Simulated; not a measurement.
# Mn2Fe4O8, PBE: a self-consistent calculation at fixed positions

Program: an electronic-structure code (development build), plane waves with its own PAW datasets. The cell is a slab in vacuum. It was generated, and needn't be a real material.

## Input

Lengths are in Å, energies in eV and positions fractional. Keys for the starting density, mixing and convergence are left out.

```yaml
crystal:
  lattice:
    - [5.957039, 0.0, 0.0]
    - [-2.994744, 5.072958, 0.0]
    - [0.0, 0.0, 20.72805712]
  atoms:
    - { symbol: Mn, position: [0.797488, 0.149394, 0.49806264], spin: 4.5 }
    - { symbol: Mn, position: [0.441511, 0.460428, 0.54629216], spin: 4.5 }
    - { symbol: Fe, position: [0.844136, 0.653589, 0.42361218], spin: 4.0 }
    - { symbol: Fe, position: [0.155179, 0.847783, 0.53646551], spin: 4.0 }
    - { symbol: Fe, position: [0.345248, 0.170861, 0.4100722], spin: 4.0 }
    - { symbol: Fe, position: [0.281173, 0.648683, 0.42269606], spin: 4.0 }
    - { symbol: O, position: [0.844952, 0.668299, 0.5899278] }
    - { symbol: O, position: [0.8735, 0.219228, 0.57363447] }
    - { symbol: O, position: [0.298346, 0.10504, 0.58339243] }
    - { symbol: O, position: [0.994309, 0.014934, 0.47015096] }
    - { symbol: O, position: [0.544881, 0.4973, 0.45919964] }
    - { symbol: O, position: [0.521246, 0.033148, 0.46490826] }
    - { symbol: O, position: [0.328583, 0.624459, 0.58907291] }
    - { symbol: O, position: [0.002729, 0.468594, 0.49014356] }
kpoints:
  mp_grid: { grid: [4, 4, 1], shift: [0.0, 0.5, 0.0] }
magnetization:
  spin_polarized: true
scf:
  occupations: { method: fermi_dirac }
hamiltonian:
  pseudopotentials: { kind: paw }
  xc: pbe
efield:
  axis: 3
  dipole_correction: true
  amplitude: -0.272
basis:
  ecutwfc: 420
```

## Result

- Free energy: -30244.9793 eV per cell, -2160.3557 eV per atom (its zero depends on the PAW datasets)
- Energy extrapolated to zero smearing: -30244.7939 eV per cell
- Valence electrons: 142
- k-points at the start of the run: 8
- Spin: collinear
- Total spin moment of the cell: about 9.5 μB

Electrons near each atom are the smooth valence density's integral over a sphere (radii in Å: Mn 1.40, Fe 1.40, O 0.95). The spheres may overlap, only waves up to 11 Å⁻¹ are summed, and the values aren't ionic charges. The spin moments are the program's own, from other spheres that don't overlap.

| Atom | Electrons | Spin moment, μB |
|---|---|---|
| Mn 1 | 17.80 | -1.07 |
| Mn 2 | 15.23 | -2.29 |
| Fe 3 | 15.98 | 2.66 |
| Fe 4 | 16.42 | 2.18 |
| Fe 5 | 15.43 | 2.93 |
| Fe 6 | 15.27 | 2.91 |
| O 7 | 5.38 | 0.37 |
| O 8 | 5.55 | -0.02 |
| O 9 | 5.67 | 0.17 |
| O 10 | 5.66 | 0.14 |
| O 11 | 5.83 | 0.14 |
| O 12 | 5.88 | 0.07 |
| O 13 | 5.54 | 0.11 |
| O 14 | 5.78 | 0.08 |

Long-wave Fourier components of the smooth valence density, as the integral over the cell of the density times exp(-iG·r), in electrons:

| h k l | d, Å | Re | Im |
|---|---|---|---|
| 0 0 1 | 20.728 | -130 | -7.61 |
| 0 0 2 | 10.364 | 97.3 | 12.6 |
| 0 0 3 | 6.909 | -54.1 | -13.5 |
| 0 0 4 | 5.182 | 12.0 | 10.4 |
| 1 -1 0 | 5.144 | 1.73 | -16.7 |
| 1 0 0 | 5.130 | -0.05 | -16.7 |
| 0 1 0 | 5.073 | -7.62 | 5.48 |
| 1 -1 1 | 4.993 | -5.77 | 14.5 |
| 1 -1 -1 | 4.993 | 4.42 | 13.4 |
| 1 0 1 | 4.980 | -2.41 | 16.2 |
| 1 0 -1 | 4.980 | 0.83 | 11.4 |
| 0 1 1 | 4.928 | 7.38 | -3.43 |
| 0 1 -1 | 4.928 | 4.93 | -5.15 |
| 1 -1 2 | 4.608 | 5.89 | -7.75 |

This state isn't known to be the ground state.
